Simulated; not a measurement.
# S4Cl4Nb2, PBEsol: a self-consistent calculation at fixed positions

Program: an electronic-structure code (development build), plane waves with its own PAW datasets. The cell is a slab in vacuum. It was generated, and needn't be a real material.

## Input

Lengths are in Å, energies in eV and positions fractional. Keys for the starting density, mixing and convergence are left out.

```yaml
crystal:
  lattice:
    - [6.720305, 0.0, 0.0]
    - [0.950337, -6.283711, 0.0]
    - [0.0, 0.0, 21.71161704]
  atoms:
    - { symbol: S, position: [0.416803, 0.14889, 0.45964382] }
    - { symbol: S, position: [0.836592, 0.29333, 0.53067815] }
    - { symbol: Cl, position: [0.483288, 0.986509, 0.60231494] }
    - { symbol: Cl, position: [0.877371, 0.812055, 0.49354823] }
    - { symbol: Cl, position: [0.769629, 0.44729, 0.39768506] }
    - { symbol: Cl, position: [0.357886, 0.635796, 0.50536243] }
    - { symbol: Nb, position: [0.150843, 0.013726, 0.52820049] }
    - { symbol: Nb, position: [0.098412, 0.398261, 0.46570564] }
    - { symbol: S, position: [0.191316, 0.062698, 0.41515994] }
    - { symbol: S, position: [0.056404, 0.385863, 0.57373121] }
kpoints:
  mp_grid: { grid: [3, 3, 1], shift: [0.0, 0.0, 0.0] }
magnetization:
  spin_polarized: false
scf:
  occupations: { method: fermi_dirac }
hamiltonian:
  pseudopotentials: { kind: paw }
  xc: pbesol
basis:
  ecutwfc: 420
```

## Result

- Free energy: -16781.4453 eV per cell, -1678.1445 eV per atom (its zero depends on the PAW datasets)
- Energy extrapolated to zero smearing: -16781.4450 eV per cell
- Valence electrons: 78
- k-points at the start of the run: 5
- Spin: not polarised

Electrons near each atom are the smooth valence density's integral over a sphere (radii in Å: S 1.32, Cl 1.28, Nb 1.40). The spheres may overlap, only waves up to 11 Å⁻¹ are summed, and the values aren't ionic charges.

| Atom | Electrons |
|---|---|
| S 1 | 5.58 |
| S 2 | 5.65 |
| Cl 3 | 6.11 |
| Cl 4 | 6.17 |
| Cl 5 | 6.13 |
| Cl 6 | 6.18 |
| Nb 7 | 11.29 |
| Nb 8 | 11.50 |
| S 9 | 5.66 |
| S 10 | 5.70 |

Long-wave Fourier components of the smooth valence density, as its integral over the cell times exp(-iG·r), in electrons:

| h k l | d, Å | Re | Im |
|---|---|---|---|
| 0 0 1 | 21.712 | -71.8 | -1.22 |
| 0 0 2 | 10.856 | 55.6 | 1.97 |
| 0 0 3 | 7.237 | -35.6 | -2.03 |
| 1 0 0 | 6.645 | 15.2 | -14.9 |
| 1 0 1 | 6.354 | -13.5 | 12.1 |
| 1 0 -1 | 6.354 | -16.8 | 17.2 |
| 0 1 0 | 6.284 | 3.21 | -12.6 |
| 0 1 1 | 6.036 | -5.02 | 16.8 |
| 0 1 -1 | 6.036 | -0.63 | 5.60 |
| 1 0 2 | 5.667 | 12.6 | -10.4 |
| 1 0 -2 | 5.667 | 16.9 | -17.5 |
| 0 1 2 | 5.438 | 5.46 | -16.3 |
| 0 1 -2 | 5.438 | -1.76 | 1.59 |
| 0 0 4 | 5.428 | 18.2 | 1.48 |

This state isn't known to be the ground state.
